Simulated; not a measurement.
# Ba2YbReO6, PBE: a self-consistent calculation at fixed positions

Program: an electronic-structure code (development build), plane waves with its own PAW datasets. The cell is disordered. It was generated, and needn't be a real material.

## Input

Lengths are in Å, energies in eV and positions fractional. Keys for the starting density, mixing and convergence are left out.

```yaml
crystal:
  lattice:
    - [5.599714, 1.18237, -0.125897]
    - [-0.896231, 5.023708, 0.176139]
    - [-0.490564, 0.08757, 5.466965]
  atoms:
    - { symbol: Ba, position: [0.225491, 0.323095, 0.240651] }
    - { symbol: Ba, position: [0.664287, 0.350112, 0.732371] }
    - { symbol: Yb, position: [0.746892, 0.020289, 0.265503] }
    - { symbol: Re, position: [0.31443, 0.802096, 0.883995] }
    - { symbol: O, position: [0.404202, 0.733128, 0.511375] }
    - { symbol: O, position: [0.698341, 0.805533, 0.891248] }
    - { symbol: O, position: [0.536965, 0.645958, 0.253681] }
    - { symbol: O, position: [0.967056, 0.654512, 0.937254] }
    - { symbol: O, position: [0.193416, 0.822547, 0.277015] }
    - { symbol: O, position: [0.861437, 0.568204, 0.370422] }
kpoints:
  mp_grid: { grid: [3, 4, 4], shift: [0.0, 0.0, 0.5] }
magnetization:
  spin_polarized: false
scf:
  occupations: { method: fermi_dirac }
  lower_state_search: "off"
hamiltonian:
  pseudopotentials: { kind: paw }
  xc: pbe
basis:
  ecutwfc: 420
```

## Result

- Free energy: -39955.1967 eV per cell, -3995.5197 eV per atom (its zero depends on the PAW datasets)
- Energy extrapolated to zero smearing: -39955.0541 eV per cell
- Valence electrons: 95
- k-points at the start of the run: 24
- Spin: not polarised

Electrons near each atom are the smooth valence density's integral over a sphere (radii in Å: Ba 1.40, Yb 1.40, Re 1.40, O 0.95). The spheres may overlap, only waves up to 11 Å⁻¹ are summed, and the values aren't ionic charges.

| Atom | Electrons |
|---|---|
| Ba 1 | 7.57 |
| Ba 2 | 7.50 |
| Yb 3 | 22.13 |
| Re 4 | 13.36 |
| O 5 | 5.53 |
| O 6 | 5.59 |
| O 7 | 5.54 |
| O 8 | 5.52 |
| O 9 | 5.52 |
| O 10 | 5.49 |

Long-wave Fourier components of the smooth valence density, as the integral over the cell of the density times exp(-iG·r), in electrons:

| h k l | d, Å | Re | Im |
|---|---|---|---|
| 1 0 0 | 5.688 | -8.55 | 12.2 |
| 0 0 1 | 5.446 | 5.86 | -21.6 |
| 0 1 0 | 5.091 | 9.53 | 23.9 |
| 1 0 -1 | 4.165 | -9.43 | 0.31 |
| 1 1 0 | 3.867 | 6.52 | 5.38 |
| 0 1 1 | 3.855 | -1.17 | -4.91 |
| 1 0 1 | 3.737 | 13.8 | -8.24 |
| 1 -1 0 | 3.724 | -11.8 | 14.7 |
| 0 1 -1 | 3.597 | 6.87 | 19.7 |
| 1 -1 -1 | 3.265 | -19.5 | 3.60 |
| 1 1 -1 | 3.185 | -18.6 | -0.47 |
| 1 1 1 | 3.122 | 11.4 | 4.56 |
| 1 -1 1 | 2.913 | 15.3 | -7.59 |
| 2 0 0 | 2.844 | -23.9 | 3.92 |

This state isn't known to be the ground state.
